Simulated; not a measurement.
# Al2S8P2, r2SCAN: a self-consistent calculation at fixed positions

Program: an electronic-structure code (development build), plane waves with its own PAW datasets. The cell is strained, with displaced atoms. It was generated, and needn't be a real material.

## Input

Lengths are in Å, energies in eV and positions fractional. Keys for the starting density, mixing and convergence are left out.

```yaml
crystal:
  lattice:
    - [5.455849, 0.016975, 0.009723]
    - [0.017156, 5.538617, -0.004788]
    - [0.015685, -0.007642, 8.776821]
  atoms:
    - { symbol: Al, position: [0.457645, 0.978165, 0.509307] }
    - { symbol: S, position: [0.19158, 0.266619, 0.12805] }
    - { symbol: S, position: [0.840688, 0.744143, 0.120867] }
    - { symbol: S, position: [0.197457, 0.724438, 0.847074] }
    - { symbol: S, position: [0.8229, 0.223795, 0.892079] }
    - { symbol: Al, position: [0.026105, 0.013345, 0.9773] }
    - { symbol: S, position: [0.737118, 0.760979, 0.609218] }
    - { symbol: S, position: [0.249372, 0.212607, 0.633331] }
    - { symbol: S, position: [0.792685, 0.225932, 0.373292] }
    - { symbol: S, position: [0.220376, 0.803825, 0.372244] }
    - { symbol: P, position: [0.029291, 0.53001, 0.019792] }
    - { symbol: P, position: [0.967515, 0.014688, 0.514686] }
kpoints:
  mp_grid: { grid: [4, 3, 2], shift: [0.5, 0.0, 0.0] }
magnetization:
  spin_polarized: false
scf:
  occupations: { method: fermi_dirac }
  lower_state_search: "off"
hamiltonian:
  pseudopotentials: { kind: paw }
  xc: r2scan
basis:
  ecutwfc: 500
```

## Result

- Free energy: -9847.7550 eV per cell, -820.6462 eV per atom (its zero depends on the PAW datasets)
- Energy extrapolated to zero smearing: -9847.7550 eV per cell
- Valence electrons: 64
- k-points at the start of the run: 12
- Spin: not polarised

Electrons near each atom are the smooth valence density's integral over a sphere (radii in Å: Al 1.40, S 1.32, P 1.39). The spheres may overlap, only waves up to 11 Å⁻¹ are summed, and the values aren't ionic charges.

| Atom | Electrons |
|---|---|
| Al 1 | 3.17 |
| S 2 | 5.71 |
| S 3 | 5.86 |
| S 4 | 5.54 |
| S 5 | 5.70 |
| Al 6 | 3.73 |
| S 7 | 5.54 |
| S 8 | 5.53 |
| S 9 | 5.52 |
| S 10 | 5.56 |
| P 11 | 5.94 |
| P 12 | 5.45 |

Long-wave Fourier components of the smooth valence density, as the integral over the cell of the density times exp(-iG·r), in electrons:

| h k l | d, Å | Re | Im |
|---|---|---|---|
| 0 0 1 | 8.777 | -0.37 | 0.27 |
| 0 1 0 | 5.538 | 6.61 | 0.19 |
| 1 0 0 | 5.456 | 16.5 | -1.41 |
| 0 1 -1 | 4.688 | -8.09 | -1.38 |
| 0 1 1 | 4.680 | -9.21 | 0.08 |
| 1 0 1 | 4.641 | 7.41 | -2.71 |
| 1 0 -1 | 4.626 | 5.94 | 1.11 |
| 0 0 2 | 4.388 | 8.21 | -0.95 |
| 1 1 0 | 3.899 | 0.31 | 0.23 |
| 1 -1 0 | 3.875 | 0.17 | 1.04 |
| 1 1 1 | 3.565 | -2.50 | 2.70 |
| 1 1 -1 | 3.561 | -2.49 | 2.71 |
| 1 -1 1 | 3.550 | -4.11 | 1.45 |
| 1 -1 -1 | 3.540 | -2.05 | -0.15 |

This state isn't known to be the ground state.
